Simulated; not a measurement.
# O10V4Li2, r2SCAN: a self-consistent calculation at fixed positions

Program: an electronic-structure code (development build), plane waves with its own PAW datasets. The cell is strained, with displaced atoms. It was generated, and needn't be a real material.

## Input

Lengths are in Å, energies in eV and positions fractional. Keys for the starting density, mixing and convergence are left out.

```yaml
crystal:
  lattice:
    - [-11.57215757, 0.04787767, -0.06576611]
    - [0.03162715, -5.02192699, 1.79481371]
    - [-0.01055705, 5.03776303, 1.8383648]
  atoms:
    - { symbol: O, position: [0.87799742, 0.95849236, 0.06418951] }
    - { symbol: O, position: [0.12353787, 0.03382345, 0.93877991] }
    - { symbol: O, position: [0.37437766, 0.07766391, 0.97041384] }
    - { symbol: O, position: [0.6227677, 0.94316673, 0.03727752] }
    - { symbol: V, position: [0.59536309, 0.77185462, 0.19401302] }
    - { symbol: V, position: [0.4041287, 0.21545472, 0.7931205] }
    - { symbol: V, position: [0.08424821, 0.20282357, 0.78410573] }
    - { symbol: V, position: [0.8980309, 0.81976927, 0.22569166] }
    - { symbol: O, position: [0.93746851, 0.24196459, 0.75059195] }
    - { symbol: O, position: [0.06581197, 0.76465513, 0.23631151] }
    - { symbol: O, position: [0.42910502, 0.74314494, 0.23338094] }
    - { symbol: O, position: [0.57939977, 0.26648256, 0.77512645] }
    - { symbol: Li, position: [0.25352402, 0.8770515, 0.12071001] }
    - { symbol: Li, position: [0.75491478, 0.12160634, 0.89031956] }
    - { symbol: O, position: [0.74826791, 0.72360013, 0.27734142] }
    - { symbol: O, position: [0.25299438, 0.29834143, 0.70157583] }
kpoints:
  mp_grid: { grid: [2, 5, 5], shift: [0.0, 0.5, 0.0] }
magnetization:
  spin_polarized: false
scf:
  occupations: { method: fermi_dirac }
  lower_state_search: "off"
hamiltonian:
  pseudopotentials: { kind: paw }
  xc: r2scan
basis:
  ecutwfc: 500
```

## Result

- Free energy: -17776.6967 eV per cell, -1111.0435 eV per atom (its zero depends on the PAW datasets)
- Energy extrapolated to zero smearing: -17776.6079 eV per cell
- Valence electrons: 118
- k-points at the start of the run: 26
- Spin: not polarised

Electrons near each atom are the smooth valence density's integral over a sphere (radii in Å: O 0.95, V 1.40, Li 1.40). The spheres may overlap, only waves up to 11 Å⁻¹ are summed, and the values aren't ionic charges.

| Atom | Electrons |
|---|---|
| O 1 | 5.84 |
| O 2 | 5.61 |
| O 3 | 5.68 |
| O 4 | 5.64 |
| V 5 | 14.00 |
| V 6 | 13.82 |
| V 7 | 13.85 |
| V 8 | 14.36 |
| O 9 | 5.90 |
| O 10 | 5.80 |
| O 11 | 5.83 |
| O 12 | 5.83 |
| Li 13 | 3.06 |
| Li 14 | 2.81 |
| O 15 | 5.75 |
| O 16 | 5.66 |

Long-wave Fourier components of the smooth valence density, as its integral over the cell times exp(-iG·r), in electrons:

| h k l | d, Å | Re | Im |
|---|---|---|---|
| 1 0 0 | 11.571 | 0.45 | 1.11 |
| 2 0 0 | 5.786 | 15.0 | 0.70 |
| 0 1 -1 | 5.030 | -50.0 | 2.77 |
| 1 -1 1 | 4.627 | 10.6 | -2.36 |
| 1 1 -1 | 4.599 | -9.90 | -0.23 |
| 3 0 0 | 3.857 | 3.62 | -0.20 |
| 2 -1 1 | 3.812 | -15.5 | 0.85 |
| 2 1 -1 | 3.780 | -16.4 | -1.88 |
| 0 0 1 | 3.426 | 29.4 | -0.51 |
| 0 1 0 | 3.407 | 28.1 | -0.45 |
| 1 0 -1 | 3.293 | -24.1 | 0.23 |
| 1 -1 0 | 3.281 | 25.7 | 1.66 |
| 1 0 1 | 3.278 | 18.5 | 1.38 |
| 1 1 0 | 3.257 | -16.8 | 0.42 |

This state isn't known to be the ground state.
